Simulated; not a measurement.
# Zr4Rh4, PBE: a self-consistent calculation at fixed positions

Program: an electronic-structure code (development build), plane waves with its own PAW datasets. The cell is strained, with displaced atoms. It was generated, and needn't be a real material.

## Input

Lengths are in Å, energies in eV and positions fractional. Keys for the starting density, mixing and convergence are left out.

```yaml
crystal:
  lattice:
    - [6.641192, 0.036005, -0.012386]
    - [0.023949, 4.399876, 0.004157]
    - [-0.01005, 0.005072, 5.345259]
  atoms:
    - { symbol: Zr, position: [0.16911, 0.255358, 0.109563] }
    - { symbol: Zr, position: [0.317906, 0.730393, 0.623917] }
    - { symbol: Zr, position: [0.686059, 0.21077, 0.371986] }
    - { symbol: Zr, position: [0.823211, 0.717802, 0.899988] }
    - { symbol: Rh, position: [0.013952, 0.220458, 0.601591] }
    - { symbol: Rh, position: [0.465137, 0.757087, 0.098079] }
    - { symbol: Rh, position: [0.544811, 0.268674, 0.875769] }
    - { symbol: Rh, position: [0.972967, 0.749672, 0.402069] }
kpoints:
  mp_grid: { grid: [3, 4, 4], shift: [0.5, 0.0, 0.0] }
magnetization:
  spin_polarized: false
scf:
  occupations: { method: fermi_dirac }
  lower_state_search: "off"
hamiltonian:
  pseudopotentials: { kind: paw }
  xc: pbe
basis:
  ecutwfc: 420
```

## Result

- Free energy: -42351.1494 eV per cell, -5293.8937 eV per atom (its zero depends on the PAW datasets)
- Energy extrapolated to zero smearing: -42351.0352 eV per cell
- Valence electrons: 116
- k-points at the start of the run: 26
- Spin: not polarised

Electrons near each atom are the smooth valence density's integral over a sphere (radii in Å: Zr 1.40, Rh 1.40). The spheres may overlap, only waves up to 11 Å⁻¹ are summed, and the values aren't ionic charges.

| Atom | Electrons |
|---|---|
| Zr 1 | 9.93 |
| Zr 2 | 9.98 |
| Zr 3 | 10.04 |
| Zr 4 | 10.03 |
| Rh 5 | 16.60 |
| Rh 6 | 16.47 |
| Rh 7 | 16.46 |
| Rh 8 | 16.60 |

Long-wave Fourier components of the smooth valence density, as its integral over the cell times exp(-iG·r), in electrons:

| h k l | d, Å | Re | Im |
|---|---|---|---|
| 1 0 0 | 6.641 | 1.97 | 2.53 |
| 0 0 1 | 5.345 | 0.30 | 1.50 |
| 0 1 0 | 4.400 | 0.53 | 0.34 |
| 1 0 -1 | 4.172 | -30.0 | 1.48 |
| 1 0 1 | 4.156 | -31.0 | -1.77 |
| 1 1 0 | 3.686 | 5.34 | -0.18 |
| 1 -1 0 | 3.650 | -1.25 | 1.36 |
| 0 1 1 | 3.400 | 7.16 | -1.49 |
| 0 1 -1 | 3.394 | -15.4 | 3.33 |
| 2 0 0 | 3.320 | 26.3 | 0.43 |
| 1 1 -1 | 3.035 | -11.6 | -7.92 |
| 1 1 1 | 3.034 | -10.3 | 0.35 |
| 1 -1 -1 | 3.019 | 5.59 | -2.16 |
| 1 -1 1 | 3.009 | 10.4 | 0.41 |

This state isn't known to be the ground state.
